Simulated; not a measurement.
# Fe4P2O10, PBE: a self-consistent calculation at fixed positions

Program: an electronic-structure code (development build), plane waves with its own PAW datasets. The cell matches entry 1545074 of the Crystallography Open Database, at 1.044 times its volume per atom.

## Input

Lengths are in Å, energies in eV and positions fractional. Keys for the starting density, mixing and convergence are left out.

```yaml
crystal:
  lattice:
    - [-2.70701171, 2.70701171, 6.31957363]
    - [2.70701171, -2.70701171, 6.31957363]
    - [2.70701171, 2.70701171, -6.31957363]
  atoms:
    - { symbol: Fe, position: [0.5, 0.5, 0.0], spin: 4.0 }
    - { symbol: Fe, position: [0.5, 0.0, 0.0], spin: -4.0 }
    - { symbol: Fe, position: [0.0, 0.5, 0.5], spin: 4.0 }
    - { symbol: Fe, position: [0.5, 0.5, 0.5], spin: -4.0 }
    - { symbol: P, position: [0.875, 0.125, 0.75] }
    - { symbol: P, position: [0.125, 0.875, 0.25] }
    - { symbol: O, position: [0.3025, 0.8075, 0.495] }
    - { symbol: O, position: [0.8075, 0.8125, 0.505] }
    - { symbol: O, position: [0.8125, 0.8075, 0.005] }
    - { symbol: O, position: [0.8075, 0.3025, 0.995] }
    - { symbol: O, position: [0.6975, 0.1925, 0.505] }
    - { symbol: O, position: [0.1925, 0.6975, 0.005] }
    - { symbol: O, position: [0.1875, 0.1925, 0.995] }
    - { symbol: O, position: [0.1925, 0.1875, 0.495] }
    - { symbol: O, position: [0.625, 0.375, 0.25] }
    - { symbol: O, position: [0.375, 0.625, 0.75] }
kpoints:
  mp_grid: { grid: [4, 4, 5], shift: [0.0, 0.0, 0.0] }
magnetization:
  spin_polarized: true
scf:
  occupations: { method: fermi_dirac }
hamiltonian:
  pseudopotentials: { kind: paw }
  xc: pbe
basis:
  ecutwfc: 420
```

## Result

- Free energy: -25109.2917 eV per cell, -1569.3307 eV per atom (its zero depends on the PAW datasets)
- Energy extrapolated to zero smearing: -25109.2261 eV per cell
- Valence electrons: 134
- k-points at the start of the run: 42
- Spin: collinear
- Total spin moment of the cell: about 0.0 μB

Electrons near each atom are the smooth valence density's integral over a sphere (radii in Å: Fe 1.40, P 1.39, O 0.95). The spheres may overlap, only waves up to 11 Å⁻¹ are summed, and the values aren't ionic charges. The spin moments are the program's own, from other spheres that don't overlap.

| Atom | Electrons | Spin moment, μB |
|---|---|---|
| Fe 1 | 15.58 | 3.56 |
| Fe 2 | 15.58 | -3.56 |
| Fe 3 | 15.58 | 3.56 |
| Fe 4 | 15.58 | -3.55 |
| P 5 | 8.91 | 0.00 |
| P 6 | 8.91 | 0.00 |
| O 7 | 5.88 | -0.09 |
| O 8 | 5.88 | 0.09 |
| O 9 | 5.88 | -0.09 |
| O 10 | 5.88 | 0.09 |
| O 11 | 5.88 | -0.09 |
| O 12 | 5.88 | 0.09 |
| O 13 | 5.88 | -0.09 |
| O 14 | 5.88 | 0.09 |
| O 15 | 5.65 | 0.00 |
| O 16 | 5.65 | 0.00 |

Long-wave Fourier components of the smooth valence density, as its integral over the cell times exp(-iG·r), in electrons:

| h k l | d, Å | Re | Im |
|---|---|---|---|
| 0 1 0 | 4.977 | -22.4 | 0.00 |
| 0 1 -1 | 4.977 | 22.4 | 0.00 |
| 1 0 0 | 4.977 | -22.4 | 0.00 |
| 1 0 -1 | 4.977 | -22.4 | 0.00 |
| 1 2 -2 | 3.325 | -36.0 | 0.00 |
| 1 2 -1 | 3.325 | -36.0 | 0.00 |
| 2 1 -2 | 3.325 | -36.0 | 0.00 |
| 2 1 -1 | 3.325 | 36.0 | 0.00 |
| 0 2 -1 | 3.274 | -13.8 | 0.00 |
| 1 1 0 | 3.274 | 13.8 | 0.00 |
| 1 1 -2 | 3.274 | -13.8 | 0.00 |
| 2 0 -1 | 3.274 | 13.8 | 0.00 |
| 2 2 -2 | 3.160 | 38.1 | 0.00 |
| 1 -1 1 | 2.707 | -10.7 | 0.00 |

This state isn't known to be the ground state.
